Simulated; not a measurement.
# BRh3Dy, a composed functional: a self-consistent calculation at fixed positions

Program: an electronic-structure code (development build), plane waves with its own PAW datasets. The cell matches entry 1511092 of the Crystallography Open Database, at 1.019 times its volume per atom.

## Input

Lengths are in Å, energies in eV and positions fractional. Keys for the starting density, mixing and convergence are left out.

```yaml
crystal:
  lattice:
    - [4.194219, 0.0, 0.0]
    - [0.0, 4.194219, 0.0]
    - [0.0, 0.0, 4.194219]
  atoms:
    - { symbol: B, position: [0.5, 0.5, 0.5] }
    - { symbol: Rh, position: [0.0, 0.5, 0.5] }
    - { symbol: Rh, position: [0.5, 0.0, 0.5] }
    - { symbol: Rh, position: [0.5, 0.5, 0.0] }
    - { symbol: Dy, position: [0.0, 0.0, 0.0] }
kpoints:
  mp_grid: { grid: [3, 3, 3], shift: [0, 0, 0] }
magnetization:
  spin_polarized: false
scf:
  occupations: { method: fermi_dirac }
hamiltonian:
  pseudopotentials: { kind: paw }
  xc:
    exchange: hjs_pbesol
    correlation: pbesol
    exx: { coeff: 0.286, omega: 0.221 }
basis:
  ecutwfc: 420
```

## Result

The hybrid ran on the mesh above. Its free energy and density were then corrected to a 4×4×4 mesh, by adding the change that a PBEsol run showed between the two meshes.

- Free energy: -29764.2330 eV per cell, -5952.8466 eV per atom (its zero depends on the PAW datasets)
- Valence electrons: 74
- Spin: not polarised

Electrons near each atom are the smooth valence density's integral over a sphere (radii in Å: B 1.15, Rh 1.40, Dy 1.40). The spheres may overlap, only waves up to 11 Å⁻¹ are summed, and the values aren't ionic charges.

| Atom | Electrons |
|---|---|
| B 1 | 3.39 |
| Rh 2 | 16.49 |
| Rh 3 | 16.48 |
| Rh 4 | 16.48 |
| Dy 5 | 17.89 |

Long-wave Fourier components of the smooth valence density, as its integral over the cell times exp(-iG·r), in electrons:

| h k l | d, Å | Re | Im |
|---|---|---|---|
| 0 0 1 | 4.194 | 0.05 | 0.00 |
| 0 1 0 | 4.194 | 0.05 | 0.00 |
| 1 0 0 | 4.194 | 0.05 | 0.00 |
| 0 1 1 | 2.966 | 3.13 | 0.00 |
| 0 1 -1 | 2.966 | 3.14 | 0.00 |
| 1 0 1 | 2.966 | 3.13 | 0.00 |
| 1 0 -1 | 2.966 | 3.15 | 0.00 |
| 1 1 0 | 2.966 | 3.13 | 0.00 |
| 1 -1 0 | 2.966 | 3.15 | 0.00 |
| 1 1 1 | 2.421 | 35.5 | 0.00 |
| 1 1 -1 | 2.421 | 35.5 | 0.00 |
| 1 -1 1 | 2.421 | 35.5 | 0.00 |
| 1 -1 -1 | 2.421 | 35.6 | 0.00 |
| 0 0 2 | 2.097 | 31.0 | 0.00 |

This state isn't known to be the ground state.
